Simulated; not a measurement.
# Nd2Bi4O8Cl2, r2SCAN: a self-consistent calculation at fixed positions

Program: an electronic-structure code (development build), plane waves with its own PAW datasets. The cell is a slab in vacuum. It was generated, and needn't be a real material.

## Input

Lengths are in Å, energies in eV and positions fractional. Keys for the starting density, mixing and convergence are left out.

```yaml
crystal:
  lattice:
    - [3.721045, 0.0, 0.0]
    - [0.058521, 3.884736, 0.0]
    - [0.0, 0.0, 32.71039733]
  atoms:
    - { symbol: Nd, position: [0.987234, 0.993811, 0.33623982] }
    - { symbol: Nd, position: [0.991452, 0.92311, 0.60658317] }
    - { symbol: Bi, position: [0.514773, 0.544596, 0.25985621] }
    - { symbol: Bi, position: [0.459043, 0.455571, 0.52960738] }
    - { symbol: Bi, position: [0.493652, 0.469228, 0.40902113] }
    - { symbol: Bi, position: [0.489843, 0.437356, 0.6849616] }
    - { symbol: O, position: [0.468222, 0.021275, 0.28777739] }
    - { symbol: O, position: [0.471839, 0.978079, 0.56094032] }
    - { symbol: O, position: [0.986909, 0.496009, 0.28437189] }
    - { symbol: O, position: [0.965098, 0.447071, 0.56111923] }
    - { symbol: O, position: [0.499315, 0.004835, 0.37667378] }
    - { symbol: O, position: [0.489341, 0.970208, 0.65633284] }
    - { symbol: O, position: [0.976411, 0.4533, 0.37876074] }
    - { symbol: O, position: [0.013911, 0.466704, 0.64871228] }
    - { symbol: Cl, position: [0.970562, 0.951141, 0.47234182] }
    - { symbol: Cl, position: [0.982477, 0.941899, 0.74014379] }
kpoints:
  mp_grid: { grid: [5, 5, 1], shift: [0.0, 0.0, 0.0] }
magnetization:
  spin_polarized: false
scf:
  occupations: { method: fermi_dirac, width: 0.0534 }
  lower_state_search: standard
hamiltonian:
  pseudopotentials: { kind: paw }
  xc: r2scan
efield:
  axis: 3
  dipole_correction: true
basis:
  ecutwfc: 500
```

## Result

- Free energy: -71054.0831 eV per cell, -4440.8802 eV per atom (its zero depends on the PAW datasets)
- Energy extrapolated to zero smearing: -71053.9421 eV per cell
- Valence electrons: 150
- k-points at the start of the run: 13
- Spin: not polarised

Electrons near each atom are the smooth valence density's integral over a sphere (radii in Å: Nd 1.40, Bi 1.40, O 0.95, Cl 1.28). The spheres may overlap, only waves up to 11 Å⁻¹ are summed, and the values aren't ionic charges.

| Atom | Electrons |
|---|---|
| Nd 1 | 11.67 |
| Nd 2 | 11.55 |
| Bi 3 | 13.17 |
| Bi 4 | 12.88 |
| Bi 5 | 12.92 |
| Bi 6 | 12.80 |
| O 7 | 5.79 |
| O 8 | 5.77 |
| O 9 | 5.86 |
| O 10 | 5.80 |
| O 11 | 5.82 |
| O 12 | 5.77 |
| O 13 | 5.85 |
| O 14 | 5.77 |
| Cl 15 | 6.22 |
| Cl 16 | 6.13 |

Long-wave Fourier components of the smooth valence density, as its integral over the cell times exp(-iG·r), in electrons:

| h k l | d, Å | Re | Im |
|---|---|---|---|
| 0 0 1 | 32.710 | -88.6 | -9.72 |
| 0 0 2 | 16.355 | -14.2 | -2.85 |
| 0 0 3 | 10.903 | 41.7 | 18.0 |
| 0 0 4 | 8.178 | -6.36 | -11.5 |
| 0 0 5 | 6.542 | -8.60 | -0.03 |
| 0 0 6 | 5.452 | -8.08 | -10.1 |
| 0 0 7 | 4.673 | 10.7 | 29.5 |
| 0 0 8 | 4.089 | 4.90 | -26.0 |
| 0 1 0 | 3.885 | -11.9 | -1.65 |
| 0 1 1 | 3.858 | 6.54 | 8.79 |
| 0 1 -1 | 3.858 | 5.57 | -2.63 |
| 0 1 2 | 3.780 | 2.22 | -1.39 |
| 0 1 -2 | 3.780 | -2.07 | -4.70 |
| 1 0 0 | 3.721 | -12.1 | -0.52 |

This state isn't known to be the ground state.
